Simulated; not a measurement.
# GeCs2Be6, a composed functional: a self-consistent calculation at fixed positions

Program: an electronic-structure code (development build), plane waves with its own PAW datasets. The cell is a known structure type with other elements put in, at an estimated volume. It was generated, and needn't be a real material.

## Input

Lengths are in Å, energies in eV and positions fractional. Keys for the starting density, mixing and convergence are left out.

```yaml
crystal:
  lattice:
    - [0.0, 4.404133, 4.404133]
    - [4.404133, 0.0, 4.404133]
    - [4.404133, 4.404133, 0.0]
  atoms:
    - { symbol: Ge, position: [0.0, 0.0, 0.0] }
    - { symbol: Cs, position: [0.25, 0.25, 0.25] }
    - { symbol: Cs, position: [0.75, 0.75, 0.75] }
    - { symbol: Be, position: [0.8, 0.2, 0.2] }
    - { symbol: Be, position: [0.2, 0.8, 0.2] }
    - { symbol: Be, position: [0.2, 0.8, 0.8] }
    - { symbol: Be, position: [0.8, 0.2, 0.8] }
    - { symbol: Be, position: [0.2, 0.2, 0.8] }
    - { symbol: Be, position: [0.8, 0.8, 0.2] }
kpoints:
  mp_grid: { grid: [2, 2, 2], shift: [0, 0, 0] }
magnetization:
  spin_polarized: false
scf:
  occupations: { method: gaussian, width: 0.0285 }
hamiltonian:
  pseudopotentials: { kind: paw }
  xc: { preset: r2scan0, exx: 0.295 }
basis:
  ecutwfc: 500
```

## Result

The hybrid ran on the mesh above. Its free energy and density were then corrected to a 4×4×4 mesh, by adding the change that an r2SCAN run showed between the two meshes.

- Free energy: -16209.4353 eV per cell, -1801.0484 eV per atom (its zero depends on the PAW datasets)
- Valence electrons: 44
- k-points at the start of the run: 3
- Spin: not polarised

Electrons near each atom are the smooth valence density's integral over a sphere (radii in Å: Ge 1.40, Cs 1.40, Be 1.31). The spheres may overlap, only waves up to 11 Å⁻¹ are summed, and the values aren't ionic charges.

| Atom | Electrons |
|---|---|
| Ge 1 | 14.99 |
| Cs 2 | 6.76 |
| Cs 3 | 6.76 |
| Be 4 | 2.28 |
| Be 5 | 2.28 |
| Be 6 | 2.28 |
| Be 7 | 2.28 |
| Be 8 | 2.28 |
| Be 9 | 2.28 |

Long-wave Fourier components of the smooth valence density, as its integral over the cell times exp(-iG·r), in electrons:

| h k l | d, Å | Re | Im |
|---|---|---|---|
| 0 0 1 | 5.085 | 14.5 | 0.00 |
| 0 1 0 | 5.085 | 14.5 | 0.00 |
| 1 0 0 | 5.085 | 14.5 | 0.00 |
| 1 1 1 | 5.085 | 14.5 | 0.00 |
| 0 1 1 | 4.404 | 3.99 | 0.00 |
| 1 0 1 | 4.404 | 3.99 | 0.00 |
| 1 1 0 | 4.404 | 3.99 | 0.00 |
| 0 1 -1 | 3.114 | 15.9 | 0.00 |
| 1 0 -1 | 3.114 | 15.9 | 0.00 |
| 1 1 2 | 3.114 | 15.9 | 0.00 |
| 1 2 1 | 3.114 | 15.9 | 0.00 |
| 1 -1 0 | 3.114 | 15.9 | 0.00 |
| 2 1 1 | 3.114 | 15.9 | 0.00 |
| 0 1 2 | 2.656 | 8.82 | 0.00 |

This state isn't known to be the ground state.
